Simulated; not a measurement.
# Si2Se2Zr2, PBE: a self-consistent calculation at fixed positions

Program: an electronic-structure code (development build), plane waves with its own PAW datasets. The cell matches entry 9008350 of the Crystallography Open Database, at 1.031 times its volume per atom.

## Input

Lengths are in Å, energies in eV and positions fractional. Keys for the starting density, mixing and convergence are left out.

```yaml
crystal:
  lattice:
    - [3.660931, 0.0, 0.0]
    - [0.0, 3.660931, 0.0]
    - [0.0, 0.0, 8.445194]
  atoms:
    - { symbol: Si, position: [0.0, 0.0, 0.0] }
    - { symbol: Si, position: [0.5, 0.5, 0.0] }
    - { symbol: Se, position: [0.5, 0.0, 0.6219] }
    - { symbol: Se, position: [0.0, 0.5, 0.3781] }
    - { symbol: Zr, position: [0.5, 0.0, 0.2574] }
    - { symbol: Zr, position: [0.0, 0.5, 0.7426] }
kpoints:
  mp_grid: { grid: [5, 5, 2], shift: [0.0, 0.0, 0.0] }
magnetization:
  spin_polarized: false
scf:
  occupations: { method: fermi_dirac }
  lower_state_search: "off"
hamiltonian:
  pseudopotentials: { kind: paw }
  xc: pbe
basis:
  ecutwfc: 420
```

## Result

- Free energy: -20583.9488 eV per cell, -3430.6581 eV per atom (its zero depends on the PAW datasets)
- Energy extrapolated to zero smearing: -20583.9153 eV per cell
- Valence electrons: 64
- k-points at the start of the run: 12
- Spin: not polarised

Electrons near each atom are the smooth valence density's integral over a sphere (radii in Å: Si 1.40, Se 1.40, Zr 1.40). The spheres may overlap, only waves up to 11 Å⁻¹ are summed, and the values aren't ionic charges.

| Atom | Electrons |
|---|---|
| Si 1 | 3.46 |
| Si 2 | 3.46 |
| Se 3 | 15.15 |
| Se 4 | 15.15 |
| Zr 5 | 10.04 |
| Zr 6 | 10.04 |

Long-wave Fourier components of the smooth valence density, as its integral over the cell times exp(-iG·r), in electrons:

| h k l | d, Å | Re | Im |
|---|---|---|---|
| 0 0 1 | 8.445 | -15.9 | 0.00 |
| 0 0 2 | 4.223 | -10.9 | 0.00 |
| 0 1 1 | 3.359 | 0.00 | 2.87 |
| 0 1 -1 | 3.359 | 0.00 | -2.87 |
| 1 0 1 | 3.359 | 0.00 | -2.87 |
| 1 0 -1 | 3.359 | 0.00 | 2.87 |
| 0 0 3 | 2.815 | 16.9 | 0.00 |
| 0 1 2 | 2.766 | 0.00 | -19.7 |
| 0 1 -2 | 2.766 | 0.00 | 19.7 |
| 1 0 2 | 2.766 | 0.00 | 19.7 |
| 1 0 -2 | 2.766 | 0.00 | -19.7 |
| 1 1 0 | 2.589 | -28.1 | 0.00 |
| 1 -1 0 | 2.589 | -28.1 | 0.00 |
| 1 1 1 | 2.475 | 15.1 | 0.00 |

This state isn't known to be the ground state.
